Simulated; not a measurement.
# YbGe2Al2, a composed functional: a self-consistent calculation at fixed positions

Program: an electronic-structure code (development build), plane waves with its own PAW datasets. The cell matches entry 8101261 of the Crystallography Open Database, at 1.002 times its volume per atom.

## Input

Lengths are in Å, energies in eV and positions fractional. Keys for the starting density, mixing and convergence are left out.

```yaml
crystal:
  lattice:
    - [2.090856, 3.621466, 0.0]
    - [-2.090856, 3.621466, 0.0]
    - [0.0, 0.0, 7.059748]
  atoms:
    - { symbol: Yb, position: [0.0, 0.0, 0.0] }
    - { symbol: Ge, position: [0.3333, 0.3334, 0.74154] }
    - { symbol: Ge, position: [0.6667, 0.6666, 0.25846] }
    - { symbol: Al, position: [0.3333, 0.3334, 0.368] }
    - { symbol: Al, position: [0.6667, 0.6666, 0.632] }
kpoints:
  mp_grid: { grid: [5, 5, 3], shift: [0.0, 0.0, 0.0] }
magnetization:
  spin_polarized: false
scf:
  occupations: { method: fermi_dirac, width: 0.0955 }
  lower_state_search: "off"
hamiltonian:
  pseudopotentials: { kind: paw }
  xc: { exchange: { pbe: 0.73, rpbe: 0.27 }, correlation: pbe }
basis:
  ecutwfc: 420
```

## Result

- Free energy: -23469.9094 eV per cell, -4693.9819 eV per atom (its zero depends on the PAW datasets)
- Energy extrapolated to zero smearing: -23469.8540 eV per cell
- Valence electrons: 58
- k-points at the start of the run: 24
- Spin: not polarised

Electrons near each atom are the smooth valence density's integral over a sphere (radii in Å: Yb 1.40, Ge 1.40, Al 1.40). The spheres may overlap, only waves up to 11 Å⁻¹ are summed, and the values aren't ionic charges.

| Atom | Electrons |
|---|---|
| Yb 1 | 21.99 |
| Ge 2 | 13.21 |
| Ge 3 | 13.21 |
| Al 4 | 2.18 |
| Al 5 | 2.18 |

Long-wave Fourier components of the smooth valence density, as its integral over the cell times exp(-iG·r), in electrons:

| h k l | d, Å | Re | Im |
|---|---|---|---|
| 0 0 1 | 7.060 | 17.6 | 0.00 |
| 0 1 0 | 3.622 | 6.45 | 0.00 |
| 1 0 0 | 3.622 | 6.46 | 0.00 |
| 1 1 0 | 3.622 | 6.46 | 0.00 |
| 0 0 2 | 3.530 | -3.38 | 0.00 |
| 0 1 1 | 3.222 | 34.7 | 0.00 |
| 0 1 -1 | 3.222 | 1.36 | 0.00 |
| 1 0 1 | 3.222 | 34.7 | 0.00 |
| 1 0 -1 | 3.222 | 1.36 | 0.00 |
| 1 1 1 | 3.222 | 1.36 | 0.00 |
| 1 1 -1 | 3.222 | 34.7 | 0.00 |
| 0 1 2 | 2.528 | 22.0 | 0.00 |
| 0 1 -2 | 2.528 | 24.7 | 0.00 |
| 1 0 2 | 2.528 | 22.0 | 0.00 |

This state isn't known to be the ground state.
